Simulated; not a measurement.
# Ag3SHf, a composed functional: a self-consistent calculation at fixed positions

Program: an electronic-structure code (development build), plane waves with its own PAW datasets. The cell is a known structure type with other elements put in, at an estimated volume. It was generated, and needn't be a real material.

## Input

Lengths are in Å, energies in eV and positions fractional. Keys for the starting density, mixing and convergence are left out.

```yaml
crystal:
  lattice:
    - [4.584731, 0.0, 0.0]
    - [0.0, 4.584731, 0.0]
    - [0.0, 0.0, 4.584731]
  atoms:
    - { symbol: Ag, position: [0.5, 0.5, 0.0] }
    - { symbol: Ag, position: [0.0, 0.5, 0.5] }
    - { symbol: Ag, position: [0.5, 0.0, 0.5] }
    - { symbol: S, position: [0.5, 0.5, 0.5] }
    - { symbol: Hf, position: [0.0, 0.0, 0.0] }
kpoints:
  mp_grid: { grid: [4, 4, 4], shift: [0.5, 0.5, 0.5] }
magnetization:
  spin_polarized: false
scf:
  occupations: { method: fermi_dirac }
  lower_state_search: "off"
hamiltonian:
  pseudopotentials: { kind: paw }
  xc: { exchange: { rpw86: 0.59, pbe: 0.41 }, correlation: pbe }
basis:
  ecutwfc: 420
```

## Result

- Free energy: -39522.7690 eV per cell, -7904.5538 eV per atom (its zero depends on the PAW datasets)
- Energy extrapolated to zero smearing: -39522.6900 eV per cell
- Valence electrons: 89
- k-points at the start of the run: 4
- Spin: not polarised

Electrons near each atom are the smooth valence density's integral over a sphere (radii in Å: Ag 1.40, S 1.32, Hf 1.40). The spheres may overlap, only waves up to 11 Å⁻¹ are summed, and the values aren't ionic charges.

| Atom | Electrons |
|---|---|
| Ag 1 | 18.32 |
| Ag 2 | 18.32 |
| Ag 3 | 18.32 |
| S 4 | 6.00 |
| Hf 5 | 23.64 |

Long-wave Fourier components of the smooth valence density, as its integral over the cell times exp(-iG·r), in electrons:

| h k l | d, Å | Re | Im |
|---|---|---|---|
| 0 0 1 | 4.585 | 1.42 | 0.00 |
| 0 1 0 | 4.585 | 1.42 | 0.00 |
| 1 0 0 | 4.585 | 1.42 | 0.00 |
| 0 1 1 | 3.242 | 7.70 | 0.00 |
| 0 1 -1 | 3.242 | 7.70 | 0.00 |
| 1 0 1 | 3.242 | 7.70 | 0.00 |
| 1 0 -1 | 3.242 | 7.70 | 0.00 |
| 1 1 0 | 3.242 | 7.70 | 0.00 |
| 1 -1 0 | 3.242 | 7.70 | 0.00 |
| 1 1 1 | 2.647 | 47.9 | 0.00 |
| 1 1 -1 | 2.647 | 47.9 | 0.00 |
| 1 -1 1 | 2.647 | 47.9 | 0.00 |
| 1 -1 -1 | 2.647 | 47.9 | 0.00 |
| 0 0 2 | 2.292 | 45.1 | 0.00 |

This state isn't known to be the ground state.
